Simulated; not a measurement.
# Li2GeTeO6, r2SCAN0: a self-consistent calculation at fixed positions

Program: an electronic-structure code (development build), plane waves with its own PAW datasets. The cell matches entry 7710433 of the Crystallography Open Database, at 1.042 times its volume per atom.

## Input

Lengths are in Å, energies in eV and positions fractional. Keys for the starting density, mixing and convergence are left out.

```yaml
crystal:
  lattice:
    - [2.532545, 4.386493, 0.0]
    - [-2.532545, 4.386493, 0.0]
    - [0.0, -2.924329, 4.844409]
  atoms:
    - { symbol: Li, position: [0.30167, 0.30167, 0.90501] }
    - { symbol: Li, position: [0.03233, 0.03233, 0.09699] }
    - { symbol: Ge, position: [0.50701, 0.50701, 0.52103] }
    - { symbol: Te, position: [0.82695, 0.82695, 0.48085] }
    - { symbol: O, position: [0.873, 0.617, 0.725] }
    - { symbol: O, position: [0.235, 0.873, 0.725] }
    - { symbol: O, position: [0.617, 0.235, 0.725] }
    - { symbol: O, position: [0.103, 0.455, 0.275] }
    - { symbol: O, position: [0.717, 0.103, 0.275] }
    - { symbol: O, position: [0.455, 0.717, 0.275] }
kpoints:
  mp_grid: { grid: [3, 3, 2], shift: [0, 0, 0] }
magnetization:
  spin_polarized: false
scf:
  occupations: { method: fermi_dirac }
hamiltonian:
  pseudopotentials: { kind: paw }
  xc: r2scan0
basis:
  ecutwfc: 500
```

## Result

The hybrid ran on the mesh above. Its free energy and density were then corrected to a 4×4×4 mesh, by adding the change that an r2SCAN run showed between the two meshes.

- Free energy: -15117.4142 eV per cell, -1511.7414 eV per atom (its zero depends on the PAW datasets)
- Valence electrons: 72
- k-points at the start of the run: 10
- Spin: not polarised

Electrons near each atom are the smooth valence density's integral over a sphere (radii in Å: Li 1.40, Ge 1.40, Te 1.40, O 0.95). The spheres may overlap, only waves up to 11 Å⁻¹ are summed, and the values aren't ionic charges.

| Atom | Electrons |
|---|---|
| Li 1 | 2.93 |
| Li 2 | 2.99 |
| Ge 3 | 14.11 |
| Te 4 | 15.13 |
| O 5 | 5.80 |
| O 6 | 5.80 |
| O 7 | 5.80 |
| O 8 | 5.80 |
| O 9 | 5.80 |
| O 10 | 5.80 |

Long-wave Fourier components of the smooth valence density, as its integral over the cell times exp(-iG·r), in electrons:

| h k l | d, Å | Re | Im |
|---|---|---|---|
| 0 0 1 | 4.844 | -24.9 | 0.05 |
| 0 1 0 | 4.199 | -5.89 | 10.6 |
| 1 0 0 | 4.199 | -5.89 | 10.6 |
| 1 1 -1 | 4.199 | -5.89 | -10.6 |
| 1 1 0 | 3.755 | 6.36 | 10.7 |
| 0 1 -1 | 3.755 | 6.36 | -10.7 |
| 1 0 -1 | 3.755 | 6.36 | -10.7 |
| 0 1 1 | 2.798 | 6.58 | -11.1 |
| 1 0 1 | 2.798 | 6.58 | -11.1 |
| 1 1 -2 | 2.798 | 6.58 | 11.1 |
| 1 2 -1 | 2.533 | 8.41 | 0.09 |
| 1 -1 0 | 2.533 | 8.41 | 0.09 |
| 2 1 -1 | 2.533 | 8.41 | -0.09 |
| 1 1 1 | 2.423 | -3.21 | -3.89 |

This state isn't known to be the ground state.
